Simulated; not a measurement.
# P6Al2Mg, PBE: a self-consistent calculation at fixed positions

Program: an electronic-structure code (development build), plane waves with its own PAW datasets. The cell is a known structure type with other elements put in, at an estimated volume. It was generated, and needn't be a real material.

## Input

Lengths are in Å, energies in eV and positions fractional. Keys for the starting density, mixing and convergence are left out.

```yaml
crystal:
  lattice:
    - [8.098055, 0.0, 0.0]
    - [-4.049028, 7.013124, 0.0]
    - [0.0, 0.0, 3.435542]
  atoms:
    - { symbol: P, position: [0.2531, 0.0, 0.5] }
    - { symbol: P, position: [0.7469, 0.7469, 0.5] }
    - { symbol: P, position: [0.0, 0.2531, 0.5] }
    - { symbol: Al, position: [0.3333, 0.6667, 0.5] }
    - { symbol: Al, position: [0.6667, 0.3333, 0.5] }
    - { symbol: Mg, position: [0.0, 0.0, 0.0] }
    - { symbol: P, position: [0.6035, 0.0, 0.0] }
    - { symbol: P, position: [0.3965, 0.3965, 0.0] }
    - { symbol: P, position: [0.0, 0.6035, 0.0] }
kpoints:
  mp_grid: { grid: [3, 3, 5], shift: [0.0, 0.0, 0.5] }
magnetization:
  spin_polarized: false
scf:
  occupations: { method: fermi_dirac }
  lower_state_search: "off"
hamiltonian:
  pseudopotentials: { kind: paw }
  xc: pbe
basis:
  ecutwfc: 420
```

## Result

- Free energy: -7526.3837 eV per cell, -836.2649 eV per atom (its zero depends on the PAW datasets)
- Energy extrapolated to zero smearing: -7526.2709 eV per cell
- Valence electrons: 46
- k-points at the start of the run: 12
- Spin: not polarised

Electrons near each atom are the smooth valence density's integral over a sphere (radii in Å: P 1.39, Al 1.40, Mg 1.40). The spheres may overlap, only waves up to 11 Å⁻¹ are summed, and the values aren't ionic charges.

| Atom | Electrons |
|---|---|
| P 1 | 4.00 |
| P 2 | 4.01 |
| P 3 | 4.00 |
| Al 4 | 1.58 |
| Al 5 | 1.58 |
| Mg 6 | 9.04 |
| P 7 | 3.92 |
| P 8 | 3.92 |
| P 9 | 3.92 |

Long-wave Fourier components of the smooth valence density, as its integral over the cell times exp(-iG·r), in electrons:

| h k l | d, Å | Re | Im |
|---|---|---|---|
| 0 1 0 | 7.013 | 8.51 | 0.00 |
| 1 0 0 | 7.013 | 8.51 | 0.00 |
| 1 -1 0 | 7.013 | 8.51 | 0.00 |
| 1 1 0 | 4.049 | 3.52 | 0.31 |
| 1 -2 0 | 4.049 | 3.52 | 0.31 |
| 2 -1 0 | 4.049 | 3.52 | -0.31 |
| 0 2 0 | 3.507 | 8.02 | 0.00 |
| 2 0 0 | 3.507 | 8.02 | 0.00 |
| 2 -2 0 | 3.507 | 8.03 | 0.00 |
| 0 0 1 | 3.436 | 6.12 | 0.00 |
| 0 1 1 | 3.085 | 4.78 | 0.00 |
| 0 1 -1 | 3.085 | 4.78 | 0.00 |
| 1 0 1 | 3.085 | 4.78 | 0.00 |
| 1 0 -1 | 3.085 | 4.78 | 0.00 |

This state isn't known to be the ground state.
